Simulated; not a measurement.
# Th2Se4, r2SCAN: a self-consistent calculation at fixed positions

Program: an electronic-structure code (development build), plane waves with its own PAW datasets. The cell is a known structure type with other elements put in, at an estimated volume. It was generated, and needn't be a real material.

## Input

Lengths are in Å, energies in eV and positions fractional. Keys for the starting density, mixing and convergence are left out.

```yaml
crystal:
  lattice:
    - [4.23717, 0.0, 0.0]
    - [0.0, 4.23717, 0.0]
    - [0.0, 0.0, 8.55601]
  atoms:
    - { symbol: Th, position: [0.0, 0.0, 0.018] }
    - { symbol: Th, position: [0.5, 0.5, 0.482] }
    - { symbol: Se, position: [0.0, 0.0, 0.385] }
    - { symbol: Se, position: [0.5, 0.5, 0.115] }
    - { symbol: Se, position: [0.5, 0.0, 0.75] }
    - { symbol: Se, position: [0.0, 0.5, 0.75] }
kpoints:
  mp_grid: { grid: [4, 4, 2], shift: [0.5, 0.5, 0.5] }
magnetization:
  spin_polarized: false
scf:
  occupations: { method: fermi_dirac, width: 0.0284 }
  lower_state_search: "off"
hamiltonian:
  pseudopotentials: { kind: paw }
  xc: r2scan
basis:
  ecutwfc: 500
```

## Result

- Free energy: -48412.0614 eV per cell, -8068.6769 eV per atom (its zero depends on the PAW datasets)
- Energy extrapolated to zero smearing: -48412.0553 eV per cell
- Valence electrons: 88
- k-points at the start of the run: 3
- Spin: not polarised

Electrons near each atom are the smooth valence density's integral over a sphere (radii in Å: Th 1.40, Se 1.40). The spheres may overlap, only waves up to 11 Å⁻¹ are summed, and the values aren't ionic charges.

| Atom | Electrons |
|---|---|
| Th 1 | 8.44 |
| Th 2 | 8.44 |
| Se 3 | 15.19 |
| Se 4 | 15.19 |
| Se 5 | 15.10 |
| Se 6 | 15.10 |

Long-wave Fourier components of the smooth valence density, as the integral over the cell of the density times exp(-iG·r), in electrons:

| h k l | d, Å | Re | Im |
|---|---|---|---|
| 0 0 1 | 8.556 | 0.00 | 8.06 |
| 0 0 2 | 4.278 | -10.3 | 0.00 |
| 0 1 1 | 3.797 | -7.60 | 0.00 |
| 0 1 -1 | 3.797 | -7.60 | 0.00 |
| 1 0 1 | 3.797 | -7.60 | 0.00 |
| 1 0 -1 | 3.797 | -7.60 | 0.00 |
| 0 1 2 | 3.010 | 0.00 | 20.1 |
| 0 1 -2 | 3.010 | 0.00 | -20.1 |
| 1 0 2 | 3.010 | 0.00 | 20.1 |
| 1 0 -2 | 3.010 | 0.00 | -20.1 |
| 1 1 0 | 2.996 | 7.54 | 0.00 |
| 1 -1 0 | 2.996 | 7.54 | 0.00 |
| 0 0 3 | 2.852 | 0.00 | -40.8 |
| 1 1 1 | 2.828 | 0.00 | -35.6 |

This state isn't known to be the ground state.
